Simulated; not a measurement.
# Zn8Sb8, r2SCAN: a self-consistent calculation at fixed positions

Program: an electronic-structure code (development build), plane waves with its own PAW datasets. The cell is strained, with displaced atoms. It was generated, and needn't be a real material.

## Input

Lengths are in Å, energies in eV and positions fractional. Keys for the starting density, mixing and convergence are left out.

```yaml
crystal:
  lattice:
    - [6.184966, 0.275908, -0.146754]
    - [0.343487, 7.69708, 0.15005]
    - [-0.191526, 0.157299, 8.104936]
  atoms:
    - { symbol: Zn, position: [0.461223, 0.121154, 0.865307] }
    - { symbol: Zn, position: [0.049811, 0.890968, 0.370337] }
    - { symbol: Zn, position: [0.961085, 0.389236, 0.130022] }
    - { symbol: Zn, position: [0.539063, 0.613011, 0.63618] }
    - { symbol: Zn, position: [0.56523, 0.880036, 0.128427] }
    - { symbol: Zn, position: [0.952933, 0.111902, 0.622739] }
    - { symbol: Zn, position: [0.030217, 0.625535, 0.872629] }
    - { symbol: Zn, position: [0.452005, 0.400342, 0.37169] }
    - { symbol: Sb, position: [0.137654, 0.095595, 0.113456] }
    - { symbol: Sb, position: [0.34695, 0.910223, 0.610011] }
    - { symbol: Sb, position: [0.656181, 0.409438, 0.891384] }
    - { symbol: Sb, position: [0.850815, 0.57848, 0.402999] }
    - { symbol: Sb, position: [0.846749, 0.914826, 0.887237] }
    - { symbol: Sb, position: [0.645, 0.078936, 0.403331] }
    - { symbol: Sb, position: [0.359958, 0.590682, 0.103797] }
    - { symbol: Sb, position: [0.149605, 0.424873, 0.624782] }
kpoints:
  mp_grid: { grid: [3, 3, 3], shift: [0.0, 0.0, 0.0] }
magnetization:
  spin_polarized: false
scf:
  occupations: { method: gaussian, width: 0.2686 }
  lower_state_search: "off"
hamiltonian:
  pseudopotentials: { kind: paw }
  xc: r2scan
basis:
  ecutwfc: 500
```

## Result

- Free energy: -78598.1424 eV per cell, -4912.3839 eV per atom (its zero depends on the PAW datasets)
- Energy extrapolated to zero smearing: -78598.1291 eV per cell
- Valence electrons: 216
- k-points at the start of the run: 14
- Spin: not polarised

Electrons near each atom are the smooth valence density's integral over a sphere (radii in Å: Zn 1.40, Sb 1.40). The spheres may overlap, only waves up to 11 Å⁻¹ are summed, and the values aren't ionic charges.

| Atom | Electrons |
|---|---|
| Zn 1 | 11.16 |
| Zn 2 | 11.21 |
| Zn 3 | 11.32 |
| Zn 4 | 11.33 |
| Zn 5 | 11.14 |
| Zn 6 | 11.23 |
| Zn 7 | 11.34 |
| Zn 8 | 11.20 |
| Sb 9 | 13.16 |
| Sb 10 | 13.23 |
| Sb 11 | 13.22 |
| Sb 12 | 13.16 |
| Sb 13 | 13.23 |
| Sb 14 | 13.17 |
| Sb 15 | 13.18 |
| Sb 16 | 13.19 |

Long-wave Fourier components of the smooth valence density, as its integral over the cell times exp(-iG·r), in electrons:

| h k l | d, Å | Re | Im |
|---|---|---|---|
| 0 0 1 | 8.093 | -0.64 | 3.22 |
| 0 1 0 | 7.669 | -1.22 | 1.60 |
| 1 0 0 | 6.161 | 0.82 | 2.66 |
| 0 1 1 | 5.688 | -1.75 | -1.22 |
| 0 1 -1 | 5.453 | -0.99 | -0.05 |
| 1 1 0 | 5.030 | 1.24 | 0.33 |
| 1 0 -1 | 5.025 | 1.31 | 2.58 |
| 1 0 1 | 4.788 | -0.02 | 0.86 |
| 1 -1 0 | 4.604 | 1.32 | 2.62 |
| 1 1 -1 | 4.298 | -1.92 | 1.10 |
| 1 1 1 | 4.247 | -8.31 | -0.03 |
| 1 -1 -1 | 4.114 | -4.11 | 4.09 |
| 0 0 2 | 4.046 | 13.5 | -0.99 |
| 1 -1 1 | 3.898 | 0.37 | -1.70 |

This state isn't known to be the ground state.
